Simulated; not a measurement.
# C8H8, PBE: a self-consistent calculation at fixed positions

Program: an electronic-structure code (development build), plane waves with its own PAW datasets. The cell is strained, with displaced atoms. It was generated, and needn't be a real material.

## Input

Lengths are in Å, energies in eV and positions fractional. Keys for the starting density, mixing and convergence are left out.

```yaml
crystal:
  lattice:
    - [6.044785, 0.001283, 0.012184]
    - [0.001283, 6.027065, 0.012056]
    - [0.012184, 0.012056, 6.070253]
  atoms:
    - { symbol: C, position: [0.054419, 0.05249, 0.055549] }
    - { symbol: C, position: [0.442164, 0.941036, 0.552652] }
    - { symbol: C, position: [0.538893, 0.440654, 0.933762] }
    - { symbol: C, position: [0.938536, 0.552448, 0.440189] }
    - { symbol: C, position: [0.941696, 0.954037, 0.9468] }
    - { symbol: C, position: [0.560763, 0.046727, 0.455001] }
    - { symbol: C, position: [0.440929, 0.550345, 0.044391] }
    - { symbol: C, position: [0.048425, 0.439701, 0.560191] }
    - { symbol: H, position: [0.145501, 0.156233, 0.152986] }
    - { symbol: H, position: [0.339277, 0.841953, 0.647407] }
    - { symbol: H, position: [0.652708, 0.349788, 0.832632] }
    - { symbol: H, position: [0.848592, 0.647782, 0.348006] }
    - { symbol: H, position: [0.856827, 0.848253, 0.836564] }
    - { symbol: H, position: [0.648655, 0.140524, 0.356297] }
    - { symbol: H, position: [0.349127, 0.650117, 0.151398] }
    - { symbol: H, position: [0.148314, 0.358679, 0.652774] }
kpoints:
  mp_grid: { grid: [3, 3, 3], shift: [0.5, 0.0, 0.0] }
magnetization:
  spin_polarized: false
scf:
  occupations: { method: fermi_dirac }
  lower_state_search: "off"
hamiltonian:
  pseudopotentials: { kind: paw }
  xc: pbe
basis:
  ecutwfc: 420
```

## Result

- Free energy: -2123.5522 eV per cell, -132.7220 eV per atom (its zero depends on the PAW datasets)
- Energy extrapolated to zero smearing: -2123.5522 eV per cell
- Valence electrons: 40
- k-points at the start of the run: 14
- Spin: not polarised

Electrons near each atom are the smooth valence density's integral over a sphere (radii in Å: C 1.06, H 0.66). The spheres may overlap, only waves up to 11 Å⁻¹ are summed, and the values aren't ionic charges.

| Atom | Electrons |
|---|---|
| C 1 | 4.80 |
| C 2 | 4.78 |
| C 3 | 4.78 |
| C 4 | 4.64 |
| C 5 | 4.76 |
| C 6 | 4.85 |
| C 7 | 4.81 |
| C 8 | 4.65 |
| H 9 | 0.92 |
| H 10 | 0.90 |
| H 11 | 0.85 |
| H 12 | 1.00 |
| H 13 | 0.86 |
| H 14 | 0.99 |
| H 15 | 0.89 |
| H 16 | 1.01 |

Long-wave Fourier components of the smooth valence density, as the integral over the cell of the density times exp(-iG·r), in electrons:

| h k l | d, Å | Re | Im |
|---|---|---|---|
| 0 0 1 | 6.070 | -0.16 | 0.66 |
| 1 0 0 | 6.045 | 0.04 | -0.04 |
| 0 1 0 | 6.027 | 0.08 | -0.18 |
| 1 0 1 | 4.292 | 0.18 | -1.22 |
| 0 1 1 | 4.285 | 0.12 | -0.63 |
| 1 0 -1 | 4.275 | 0.02 | -0.17 |
| 1 1 0 | 4.269 | 0.20 | 0.04 |
| 0 1 -1 | 4.268 | -0.38 | 0.02 |
| 1 -1 0 | 4.267 | 0.12 | 0.65 |
| 1 1 1 | 3.501 | 19.1 | 1.15 |
| 1 -1 1 | 3.491 | 19.4 | 0.35 |
| 1 -1 -1 | 3.491 | 19.5 | 0.14 |
| 1 1 -1 | 3.483 | 19.5 | 0.38 |
| 0 0 2 | 3.035 | 13.4 | 0.20 |

This state isn't known to be the ground state.
